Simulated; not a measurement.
# RhLiBa2, a composed functional: a self-consistent calculation at fixed positions

Program: an electronic-structure code (development build), plane waves with its own PAW datasets. The cell is a known structure type with other elements put in, at an estimated volume. It was generated, and needn't be a real material.

## Input

Lengths are in Å, energies in eV and positions fractional. Keys for the starting density, mixing and convergence are left out.

```yaml
crystal:
  lattice:
    - [4.05520594, 0.0, 0.0]
    - [-2.02760347, 3.51191572, 0.0]
    - [-2.02760347, 1.17063824, 6.40060559]
  atoms:
    - { symbol: Rh, position: [0.0, 0.0, 0.0] }
    - { symbol: Li, position: [0.5, 0.5, 0.5] }
    - { symbol: Ba, position: [0.25, 0.75, 0.75] }
    - { symbol: Ba, position: [0.75, 0.25, 0.25] }
kpoints:
  mp_grid: { grid: [5, 5, 3], shift: [0.5, 0.5, 0.0] }
magnetization:
  spin_polarized: false
scf:
  occupations: { method: fermi_dirac }
  lower_state_search: "off"
hamiltonian:
  pseudopotentials: { kind: paw }
  xc:
    exchange: { pbe: { weight: 1.0, kappa: 1.007, mu: 0.2293 } }
    correlation: { pbe: { weight: 1.0, beta: 0.0455 } }
basis:
  ecutwfc: 420
```

## Result

- Free energy: -18573.5772 eV per cell, -4643.3943 eV per atom (its zero depends on the PAW datasets)
- Energy extrapolated to zero smearing: -18573.5587 eV per cell
- Valence electrons: 40
- k-points at the start of the run: 24
- Spin: not polarised

Electrons near each atom are the smooth valence density's integral over a sphere (radii in Å: Rh 1.40, Li 1.40, Ba 1.40). The spheres may overlap, only waves up to 11 Å⁻¹ are summed, and the values aren't ionic charges.

| Atom | Electrons |
|---|---|
| Rh 1 | 16.45 |
| Li 2 | 2.88 |
| Ba 3 | 7.63 |
| Ba 4 | 7.63 |

Long-wave Fourier components of the smooth valence density, as its integral over the cell times exp(-iG·r), in electrons:

| h k l | d, Å | Re | Im |
|---|---|---|---|
| 0 0 1 | 6.401 | 12.8 | 0.00 |
| 1 0 0 | 3.455 | 10.1 | 0.00 |
| 0 1 0 | 3.455 | 10.1 | 0.00 |
| 1 -1 -1 | 3.455 | 10.1 | 0.00 |
| 1 0 -1 | 3.298 | 5.50 | 0.00 |
| 0 1 1 | 3.298 | 5.50 | 0.00 |
| 1 -1 0 | 3.298 | 5.53 | 0.00 |
| 0 0 2 | 3.200 | 5.54 | 0.00 |
| 0 1 -1 | 2.834 | 18.1 | 0.00 |
| 1 0 1 | 2.834 | 18.1 | 0.00 |
| 1 -1 -2 | 2.834 | 18.0 | 0.00 |
| 0 1 2 | 2.592 | 7.73 | 0.00 |
| 1 0 -2 | 2.592 | 7.73 | 0.00 |
| 1 -1 1 | 2.592 | 7.73 | 0.00 |

This state isn't known to be the ground state.
